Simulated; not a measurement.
# SnSe4Cu2Cd, r2SCAN: a self-consistent calculation at fixed positions

Program: an electronic-structure code (development build), plane waves with its own PAW datasets. The cell is a known structure type with other elements put in, then strained and with its atoms displaced. It was generated, and needn't be a real material.

## Input

Lengths are in Å, energies in eV and positions fractional. Keys for the starting density, mixing and convergence are left out.

```yaml
crystal:
  lattice:
    - [0.11417, 5.803193, -0.1131]
    - [5.850587, 0.11417, -0.002259]
    - [2.984591, 3.069457, -5.690458]
  atoms:
    - { symbol: Sn, position: [0.496676, 0.513147, 0.991538] }
    - { symbol: Se, position: [0.375421, 0.39707, 0.732979] }
    - { symbol: Se, position: [0.602743, 0.12701, 0.281426] }
    - { symbol: Se, position: [0.876038, 0.868268, 0.719475] }
    - { symbol: Se, position: [0.119993, 0.601572, 0.284254] }
    - { symbol: Cu, position: [0.743312, 0.262267, 0.4874] }
    - { symbol: Cu, position: [0.252516, 0.754584, 0.489864] }
    - { symbol: Cd, position: [0.996478, 0.985296, 0.007176] }
kpoints:
  mp_grid: { grid: [4, 4, 3], shift: [0.0, 0.5, 0.0] }
magnetization:
  spin_polarized: false
scf:
  occupations: { method: gaussian, width: 0.1338 }
  lower_state_search: "off"
hamiltonian:
  pseudopotentials: { kind: paw }
  xc: r2scan
basis:
  ecutwfc: 500
```

## Result

- Free energy: -49485.1261 eV per cell, -6185.6408 eV per atom (its zero depends on the PAW datasets)
- Energy extrapolated to zero smearing: -49485.1261 eV per cell
- Valence electrons: 136
- k-points at the start of the run: 24
- Spin: not polarised

Electrons near each atom are the smooth valence density's integral over a sphere (radii in Å: Sn 1.40, Se 1.40, Cu 1.40, Cd 1.40). The spheres may overlap, only waves up to 11 Å⁻¹ are summed, and the values aren't ionic charges.

| Atom | Electrons |
|---|---|
| Sn 1 | 12.35 |
| Se 2 | 15.17 |
| Se 3 | 15.17 |
| Se 4 | 15.21 |
| Se 5 | 15.23 |
| Cu 6 | 18.59 |
| Cu 7 | 18.68 |
| Cd 8 | 18.72 |

Long-wave Fourier components of the smooth valence density, as its integral over the cell times exp(-iG·r), in electrons:

| h k l | d, Å | Re | Im |
|---|---|---|---|
| 0 0 1 | 5.630 | -15.8 | -2.41 |
| 1 0 1 | 5.238 | 5.51 | -0.64 |
| 0 1 0 | 5.190 | 1.96 | 2.71 |
| 0 1 1 | 5.188 | 2.99 | -0.15 |
| 1 0 0 | 5.074 | 4.03 | -1.03 |
| 1 1 1 | 4.200 | -6.52 | -3.89 |
| 1 -1 0 | 4.038 | -6.77 | -1.58 |
| 1 1 2 | 3.412 | 53.6 | -41.4 |
| 1 -1 1 | 3.325 | 52.9 | 49.2 |
| 1 1 0 | 3.322 | 51.1 | 45.9 |
| 1 -1 -1 | 3.239 | 55.4 | -44.7 |
| 1 0 2 | 3.208 | 7.36 | -2.42 |
| 0 1 -1 | 3.159 | 9.05 | 2.55 |
| 0 1 2 | 3.158 | 9.91 | -1.62 |

This state isn't known to be the ground state.
